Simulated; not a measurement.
# Hf2Ge2Te8, PBE: a self-consistent calculation at fixed positions

Program: an electronic-structure code (development build), plane waves with its own PAW datasets. The cell matches entry 2218123 of the Crystallography Open Database, at 0.979 times its volume per atom.

## Input

Lengths are in Å, energies in eV and positions fractional. Keys for the starting density, mixing and convergence are left out.

```yaml
crystal:
  lattice:
    - [3.951179, 0.0, 0.0]
    - [1.97559, -7.919694, 0.0]
    - [0.0, 0.0, -10.894953]
  atoms:
    - { symbol: Hf, position: [0.65202, 0.69596, 0.7718] }
    - { symbol: Hf, position: [0.34798, 0.30404, 0.2718] }
    - { symbol: Ge, position: [0.22772, 0.54456, 0.46122] }
    - { symbol: Ge, position: [0.77228, 0.45544, 0.96122] }
    - { symbol: Te, position: [0.01673, 0.96654, 0.74311] }
    - { symbol: Te, position: [0.98327, 0.03346, 0.24311] }
    - { symbol: Te, position: [0.10126, 0.79748, 0.96034] }
    - { symbol: Te, position: [0.89874, 0.20252, 0.46034] }
    - { symbol: Te, position: [0.27773, 0.44454, 0.69586] }
    - { symbol: Te, position: [0.72227, 0.55546, 0.19586] }
    - { symbol: Te, position: [0.38127, 0.23746, 0.99983] }
    - { symbol: Te, position: [0.61873, 0.76254, 0.49983] }
kpoints:
  mp_grid: { grid: [5, 3, 2], shift: [0.0, 0.5, 0.0] }
magnetization:
  spin_polarized: false
scf:
  occupations: { method: fermi_dirac }
  lower_state_search: "off"
hamiltonian:
  pseudopotentials: { kind: paw }
  xc: pbe
basis:
  ecutwfc: 420
```

## Result

- Free energy: -95877.5691 eV per cell, -7989.7974 eV per atom (its zero depends on the PAW datasets)
- Energy extrapolated to zero smearing: -95877.5571 eV per cell
- Valence electrons: 208
- k-points at the start of the run: 16
- Spin: not polarised

Electrons near each atom are the smooth valence density's integral over a sphere (radii in Å: Hf 1.40, Ge 1.40, Te 1.40). The spheres may overlap, only waves up to 11 Å⁻¹ are summed, and the values aren't ionic charges.

| Atom | Electrons |
|---|---|
| Hf 1 | 23.95 |
| Hf 2 | 23.95 |
| Ge 3 | 12.90 |
| Ge 4 | 12.90 |
| Te 5 | 14.13 |
| Te 6 | 14.13 |
| Te 7 | 14.13 |
| Te 8 | 14.13 |
| Te 9 | 14.20 |
| Te 10 | 14.20 |
| Te 11 | 14.17 |
| Te 12 | 14.17 |

Long-wave Fourier components of the smooth valence density, as its integral over the cell times exp(-iG·r), in electrons:

| h k l | d, Å | Re | Im |
|---|---|---|---|
| 0 1 0 | 7.920 | -29.4 | 0.00 |
| 0 1 1 | 6.406 | -45.3 | 0.12 |
| 0 1 -1 | 6.406 | 45.3 | 0.12 |
| 0 0 2 | 5.447 | -19.2 | 17.4 |
| 0 1 2 | 4.488 | -3.62 | 1.72 |
| 0 1 -2 | 4.488 | -3.62 | -1.72 |
| 0 2 0 | 3.960 | -15.8 | 0.00 |
| 1 0 0 | 3.834 | -0.16 | 0.00 |
| 1 1 0 | 3.834 | -0.16 | 0.00 |
| 0 2 1 | 3.722 | -3.70 | 11.0 |
| 0 2 -1 | 3.722 | 3.70 | 11.0 |
| 1 0 1 | 3.616 | -10.7 | 4.78 |
| 1 0 -1 | 3.616 | 10.7 | 4.78 |
| 1 1 1 | 3.616 | 10.7 | -4.78 |

This state isn't known to be the ground state.
